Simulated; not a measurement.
# Ba2FeMoO6, PBE: a self-consistent calculation at fixed positions

Program: an electronic-structure code (development build), plane waves with its own PAW datasets. The cell is strained, with displaced atoms. It was generated, and needn't be a real material.

## Input

Lengths are in Å, energies in eV and positions fractional. Keys for the starting density, mixing and convergence are left out.

```yaml
crystal:
  lattice:
    - [-0.050755, 3.891222, 3.888372]
    - [3.943734, -0.066024, 3.903642]
    - [3.960356, 3.923113, -0.082646]
  atoms:
    - { symbol: Ba, position: [0.210443, 0.250534, 0.273657] }
    - { symbol: Ba, position: [0.788084, 0.718481, 0.762492] }
    - { symbol: Fe, position: [0.439522, 0.548502, 0.513468] }
    - { symbol: Mo, position: [0.00482, 0.012672, 0.008729] }
    - { symbol: O, position: [0.746571, 0.244859, 0.238141] }
    - { symbol: O, position: [0.295807, 0.727189, 0.25457] }
    - { symbol: O, position: [0.169882, 0.775569, 0.760868] }
    - { symbol: O, position: [0.764972, 0.207317, 0.770413] }
    - { symbol: O, position: [0.218769, 0.234366, 0.748344] }
    - { symbol: O, position: [0.747493, 0.701026, 0.26808] }
kpoints:
  mp_grid: { grid: [4, 4, 4], shift: [0.0, 0.5, 0.0] }
magnetization:
  spin_polarized: false
scf:
  occupations: { method: fermi_dirac }
  lower_state_search: "off"
hamiltonian:
  pseudopotentials: { kind: paw }
  xc: pbe
basis:
  ecutwfc: 420
```

## Result

- Free energy: -24743.8663 eV per cell, -2474.3866 eV per atom (its zero depends on the PAW datasets)
- Energy extrapolated to zero smearing: -24743.8123 eV per cell
- Valence electrons: 86
- k-points at the start of the run: 32
- Spin: not polarised

Electrons near each atom are the smooth valence density's integral over a sphere (radii in Å: Ba 1.40, Fe 1.40, Mo 1.40, O 0.95). The spheres may overlap, only waves up to 11 Å⁻¹ are summed, and the values aren't ionic charges.

| Atom | Electrons |
|---|---|
| Ba 1 | 7.50 |
| Ba 2 | 7.58 |
| Fe 3 | 17.07 |
| Mo 4 | 13.96 |
| O 5 | 5.74 |
| O 6 | 5.84 |
| O 7 | 5.80 |
| O 8 | 5.72 |
| O 9 | 5.85 |
| O 10 | 5.69 |

Long-wave Fourier components of the smooth valence density, as its integral over the cell times exp(-iG·r), in electrons:

| h k l | d, Å | Re | Im |
|---|---|---|---|
| 0 0 1 | 4.613 | -2.92 | 0.61 |
| 0 1 0 | 4.588 | -3.20 | 3.03 |
| 1 0 0 | 4.563 | 3.13 | -4.18 |
| 1 1 1 | 4.486 | -6.08 | -1.35 |
| 0 1 1 | 3.977 | 21.2 | -2.58 |
| 1 0 1 | 3.939 | 21.5 | 9.99 |
| 1 1 0 | 3.936 | 22.2 | -2.11 |
| 1 0 -1 | 2.822 | 14.7 | 1.38 |
| 0 1 -1 | 2.820 | 15.9 | -6.50 |
| 1 -1 0 | 2.811 | 13.9 | 6.67 |
| 1 1 2 | 2.786 | 15.0 | -2.09 |
| 1 2 1 | 2.774 | 15.1 | -8.34 |
| 2 1 1 | 2.750 | 13.6 | 5.24 |
| 1 -1 -1 | 2.405 | -5.20 | -7.08 |

This state isn't known to be the ground state.
